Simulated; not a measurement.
# Al2B2O6, Hartree-Fock: a self-consistent calculation at fixed positions

Program: an electronic-structure code (development build), plane waves with its own PAW datasets. The cell matches entry 9011184 of the Crystallography Open Database, at 0.975 times its volume per atom.

## Input

Lengths are in Å, energies in eV and positions fractional. Keys for the starting density, mixing and convergence are left out.

```yaml
crystal:
  lattice:
    - [4.426675, 0.0, 0.0]
    - [-2.213337, 3.833619, 0.0]
    - [-2.213337, 1.277873, 4.543565]
  atoms:
    - { symbol: Al, position: [0.0, 0.0, 0.0] }
    - { symbol: Al, position: [0.5, 0.5, 0.5] }
    - { symbol: B, position: [0.25, 0.75, 0.75] }
    - { symbol: B, position: [0.75, 0.25, 0.25] }
    - { symbol: O, position: [0.94098, 0.75, 0.75] }
    - { symbol: O, position: [0.25, 0.44098, 0.75] }
    - { symbol: O, position: [0.55902, 0.05902, 0.75] }
    - { symbol: O, position: [0.05902, 0.25, 0.25] }
    - { symbol: O, position: [0.75, 0.55902, 0.25] }
    - { symbol: O, position: [0.44098, 0.94098, 0.25] }
kpoints:
  mp_grid: { grid: [3, 3, 3], shift: [0, 0, 0] }
magnetization:
  spin_polarized: false
scf:
  occupations: { method: gaussian, width: 0.1169 }
hamiltonian:
  pseudopotentials: { kind: paw }
  xc: hf
basis:
  ecutwfc: 420
```

## Result

The hybrid ran on the mesh above. Its free energy and density were then corrected to a 5×5×4 mesh, by adding the change that a PBE run showed between the two meshes.

- Free energy: -4729.3002 eV per cell, -472.9300 eV per atom (its zero depends on the PAW datasets)
- Valence electrons: 48
- k-points at the start of the run: 6
- Spin: not polarised

Electrons near each atom are the smooth valence density's integral over a sphere (radii in Å: Al 1.40, B 1.15, O 0.95). The spheres may overlap, only waves up to 11 Å⁻¹ are summed, and the values aren't ionic charges.

| Atom | Electrons |
|---|---|
| Al 1 | 3.69 |
| Al 2 | 3.69 |
| B 3 | 5.41 |
| B 4 | 5.41 |
| O 5 | 6.13 |
| O 6 | 6.13 |
| O 7 | 6.13 |
| O 8 | 6.13 |
| O 9 | 6.13 |
| O 10 | 6.13 |

Long-wave Fourier components of the smooth valence density, as its integral over the cell times exp(-iG·r), in electrons:

| h k l | d, Å | Re | Im |
|---|---|---|---|
| 0 1 1 | 3.341 | -4.02 | 0.00 |
| 1 0 -1 | 3.341 | -4.02 | 0.00 |
| 1 -1 0 | 3.341 | -4.02 | 0.00 |
| 1 -1 -2 | 2.547 | 4.15 | 0.00 |
| 0 1 -1 | 2.547 | 4.15 | 0.00 |
| 1 0 1 | 2.547 | 4.15 | 0.00 |
| 0 0 2 | 2.272 | -23.4 | 0.00 |
| 1 -2 -1 | 2.213 | -9.39 | 0.00 |
| 2 -1 -1 | 2.213 | -9.39 | 0.00 |
| 1 1 0 | 2.213 | -9.39 | 0.00 |
| 1 1 1 | 1.990 | -15.9 | 0.00 |
| 1 1 -1 | 1.990 | 15.9 | 0.00 |
| 1 -2 0 | 1.990 | -15.9 | 0.00 |
| 1 -2 -2 | 1.990 | 15.9 | 0.00 |

This state isn't known to be the ground state.
